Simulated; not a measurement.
# GeCl6Rb2, r2SCAN: a self-consistent calculation at fixed positions

Program: an electronic-structure code (development build), plane waves with its own PAW datasets. The cell is a crystal's, with a point defect. It was generated, and needn't be a real material.

## Input

Lengths are in Å, energies in eV and positions fractional. Keys for the starting density, mixing and convergence are left out.

```yaml
crystal:
  lattice:
    - [7.95311, -0.128145, -0.082104]
    - [-0.111349, 7.04179, -0.046014]
    - [-1.681829, -0.01072, 5.492071]
  atoms:
    - { symbol: Ge, position: [0.885266, 0.744713, 0.927359] }
    - { symbol: Cl, position: [0.124575, 0.25255, 0.674394] }
    - { symbol: Cl, position: [0.885406, 0.74879, 0.306653] }
    - { symbol: Cl, position: [0.32485, 0.999856, 0.203831] }
    - { symbol: Cl, position: [0.686205, 0.484728, 0.824799] }
    - { symbol: Cl, position: [0.669676, 0.001271, 0.807827] }
    - { symbol: Cl, position: [0.321671, 0.468262, 0.171772] }
    - { symbol: Rb, position: [0.715452, 0.209179, 0.345961] }
    - { symbol: Rb, position: [0.291865, 0.747164, 0.681624] }
kpoints:
  mp_grid: { grid: [3, 3, 4], shift: [0.0, 0.5, 0.0] }
magnetization:
  spin_polarized: false
scf:
  occupations: { method: fermi_dirac }
  lower_state_search: "off"
hamiltonian:
  pseudopotentials: { kind: paw }
  xc: r2scan
basis:
  ecutwfc: 500
```

## Result

- Free energy: -17370.1148 eV per cell, -1930.0128 eV per atom (its zero depends on the PAW datasets)
- Energy extrapolated to zero smearing: -17369.9393 eV per cell
- Valence electrons: 74
- k-points at the start of the run: 19
- Spin: not polarised

Electrons near each atom are the smooth valence density's integral over a sphere (radii in Å: Ge 1.40, Cl 1.28, Rb 1.40). The spheres may overlap, only waves up to 11 Å⁻¹ are summed, and the values aren't ionic charges.

| Atom | Electrons |
|---|---|
| Ge 1 | 12.73 |
| Cl 2 | 6.00 |
| Cl 3 | 6.26 |
| Cl 4 | 6.03 |
| Cl 5 | 6.19 |
| Cl 6 | 6.19 |
| Cl 7 | 5.98 |
| Rb 8 | 7.46 |
| Rb 9 | 7.44 |

Long-wave Fourier components of the smooth valence density, as the integral over the cell of the density times exp(-iG·r), in electrons:

| h k l | d, Å | Re | Im |
|---|---|---|---|
| 1 0 0 | 7.577 | 4.05 | 8.17 |
| 0 1 0 | 7.039 | 1.40 | 10.9 |
| 0 0 1 | 5.474 | 8.49 | 5.54 |
| 1 0 -1 | 5.257 | 6.23 | 3.54 |
| 1 -1 0 | 5.248 | 1.87 | -8.21 |
| 1 1 0 | 5.070 | -4.74 | 10.6 |
| 0 1 -1 | 4.350 | 3.73 | 12.5 |
| 0 1 1 | 4.293 | -8.57 | 8.94 |
| 1 -1 -1 | 4.234 | 14.6 | -10.3 |
| 1 1 -1 | 4.190 | -15.3 | 8.78 |
| 1 0 1 | 3.910 | -0.93 | 9.33 |
| 2 0 0 | 3.789 | -18.5 | 11.0 |
| 2 0 -1 | 3.680 | -10.7 | 10.1 |
| 0 2 0 | 3.519 | -11.4 | -0.82 |

This state isn't known to be the ground state.
